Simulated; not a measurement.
# Ba2WO6Fe, r2SCAN +U: a self-consistent calculation at fixed positions

Program: an electronic-structure code (development build), plane waves with its own PAW datasets. The cell is a slab in vacuum. It was generated, and needn't be a real material.

## Input

Lengths are in Å, energies in eV and positions fractional. Keys for the starting density, mixing and convergence are left out.

```yaml
crystal:
  lattice:
    - [8.17643, 0.0, 0.0]
    - [0.174524, -5.798127, 0.0]
    - [0.0, 0.0, 18.86039844]
  atoms:
    - { symbol: Ba, position: [0.634916, 0.867979, 0.54932023] }
    - { symbol: Ba, position: [0.158099, 0.842904, 0.54206301] }
    - { symbol: W, position: [0.395732, 0.367062, 0.54653367], spin: 1.0 }
    - { symbol: O, position: [0.394945, 0.608448, 0.46443852] }
    - { symbol: O, position: [0.621141, 0.399359, 0.54887651] }
    - { symbol: O, position: [0.88416, 0.681898, 0.45067977] }
    - { symbol: O, position: [0.148432, 0.379759, 0.54544007] }
    - { symbol: O, position: [0.878313, 0.105101, 0.45604742] }
    - { symbol: O, position: [0.417288, 0.165944, 0.47920691] }
    - { symbol: Fe, position: [0.929954, 0.400703, 0.5380941], spin: 4.0 }
kpoints:
  mp_grid: { grid: [3, 3, 1], shift: [0.5, 0.0, 0.0] }
magnetization:
  spin_polarized: true
scf:
  occupations: { method: methfessel_paxton, width: 0.0108 }
hamiltonian:
  pseudopotentials: { kind: paw }
  xc: r2scan
  hubbard:
    projectors: all-electron-ortho-atomic
    sites: [{ species: Fe, l: d, u: 7.45, j: 0.6 }]
efield:
  axis: 3
  dipole_correction: true
  amplitude: 0.162
basis:
  ecutwfc: 500
```

## Result

- Free energy: -30215.9877 eV per cell, -3021.5988 eV per atom (its zero depends on the PAW datasets)
- Energy extrapolated to zero smearing: -30215.9877 eV per cell
- Valence electrons: 86
- k-points at the start of the run: 5
- Spin: collinear
- Total spin moment of the cell: about 4.0 μB

Electrons near each atom are the smooth valence density's integral over a sphere (radii in Å: Ba 1.40, W 1.40, O 0.95, Fe 1.40). The spheres may overlap, only waves up to 11 Å⁻¹ are summed, and the values aren't ionic charges. The spin moments are the program's own, from other spheres that don't overlap.

| Atom | Electrons | Spin moment, μB |
|---|---|---|
| Ba 1 | 7.32 | -0.03 |
| Ba 2 | 7.34 | -0.03 |
| W 3 | 13.19 | -0.10 |
| O 4 | 5.48 | -0.15 |
| O 5 | 5.69 | 0.00 |
| O 6 | 5.32 | 0.74 |
| O 7 | 5.77 | -0.02 |
| O 8 | 5.29 | 0.87 |
| O 9 | 5.73 | 0.01 |
| Fe 10 | 15.29 | 3.18 |

Eigenvalues of the Hubbard occupation matrices (spin up; spin down):

- Fe 10 3d: 0.98 0.99 0.99 1.00 1.00; 0.01 0.04 0.05 0.16 0.97

Long-wave Fourier components of the smooth valence density, as its integral over the cell times exp(-iG·r), in electrons:

| h k l | d, Å | Re | Im |
|---|---|---|---|
| 0 0 1 | 18.860 | -81.6 | 10.7 |
| 0 0 2 | 9.430 | 69.4 | -19.0 |
| 1 0 0 | 8.173 | 0.91 | -1.07 |
| 1 0 1 | 7.499 | 0.91 | -0.24 |
| 1 0 -1 | 7.499 | -2.95 | 2.40 |
| 0 0 3 | 6.287 | -52.1 | 23.8 |
| 1 0 2 | 6.176 | -2.16 | 0.79 |
| 1 0 -2 | 6.176 | 4.57 | -3.14 |
| 0 1 0 | 5.798 | -18.8 | -12.6 |
| 0 1 1 | 5.542 | 22.3 | 7.28 |
| 0 1 -1 | 5.542 | 13.6 | 17.2 |
| 1 0 3 | 4.983 | 2.87 | -0.16 |
| 1 0 -3 | 4.983 | -5.22 | 3.05 |
| 0 1 2 | 4.939 | -23.8 | -1.78 |

This state isn't known to be the ground state.
